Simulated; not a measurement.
# Cd3Zr, PBE: a self-consistent calculation at fixed positions

Program: an electronic-structure code (development build), plane waves with its own PAW datasets. The cell is strained, with displaced atoms. It was generated, and needn't be a real material.

## Input

Lengths are in Å, energies in eV and positions fractional. Keys for the starting density, mixing and convergence are left out.

```yaml
crystal:
  lattice:
    - [4.359331, -0.089938, -0.049588]
    - [-0.089938, 4.412513, -0.170904]
    - [-0.048374, -0.16672, 4.264691]
  atoms:
    - { symbol: Cd, position: [0.999188, 0.48239, 0.503027] }
    - { symbol: Cd, position: [0.523267, 0.055969, 0.537142] }
    - { symbol: Cd, position: [0.492898, 0.493409, 0.023421] }
    - { symbol: Zr, position: [0.962253, 0.973997, 0.037413] }
kpoints:
  mp_grid: { grid: [4, 4, 4], shift: [0.0, 0.0, 0.0] }
magnetization:
  spin_polarized: false
scf:
  occupations: { method: fermi_dirac }
  lower_state_search: "off"
hamiltonian:
  pseudopotentials: { kind: paw }
  xc: pbe
basis:
  ecutwfc: 420
```

## Result

- Free energy: -28947.0071 eV per cell, -7236.7518 eV per atom (its zero depends on the PAW datasets)
- Energy extrapolated to zero smearing: -28946.9440 eV per cell
- Valence electrons: 72
- k-points at the start of the run: 36
- Spin: not polarised

Electrons near each atom are the smooth valence density's integral over a sphere (radii in Å: Cd 1.40, Zr 1.40). The spheres may overlap, only waves up to 11 Å⁻¹ are summed, and the values aren't ionic charges.

| Atom | Electrons |
|---|---|
| Cd 1 | 18.91 |
| Cd 2 | 18.93 |
| Cd 3 | 18.90 |
| Zr 4 | 9.98 |

Long-wave Fourier components of the smooth valence density, as its integral over the cell times exp(-iG·r), in electrons:

| h k l | d, Å | Re | Im |
|---|---|---|---|
| 0 1 0 | 4.399 | -8.99 | -6.75 |
| 1 0 0 | 4.356 | -8.03 | 3.71 |
| 0 0 1 | 4.254 | -7.95 | -0.24 |
| 0 1 -1 | 3.186 | -8.00 | 3.27 |
| 1 -1 0 | 3.163 | -7.37 | -0.84 |
| 1 0 -1 | 3.082 | -8.17 | 1.01 |
| 1 1 0 | 3.032 | -6.44 | 8.38 |
| 1 0 1 | 3.006 | -8.55 | -3.42 |
| 0 1 1 | 2.945 | -5.40 | 9.55 |
| 1 -1 1 | 2.586 | 40.5 | -4.32 |
| 1 1 -1 | 2.557 | 38.6 | 4.03 |
| 1 -1 -1 | 2.493 | 37.9 | 7.05 |
| 1 1 1 | 2.389 | 34.8 | -6.36 |
| 0 2 0 | 2.200 | 31.6 | -2.34 |

This state isn't known to be the ground state.
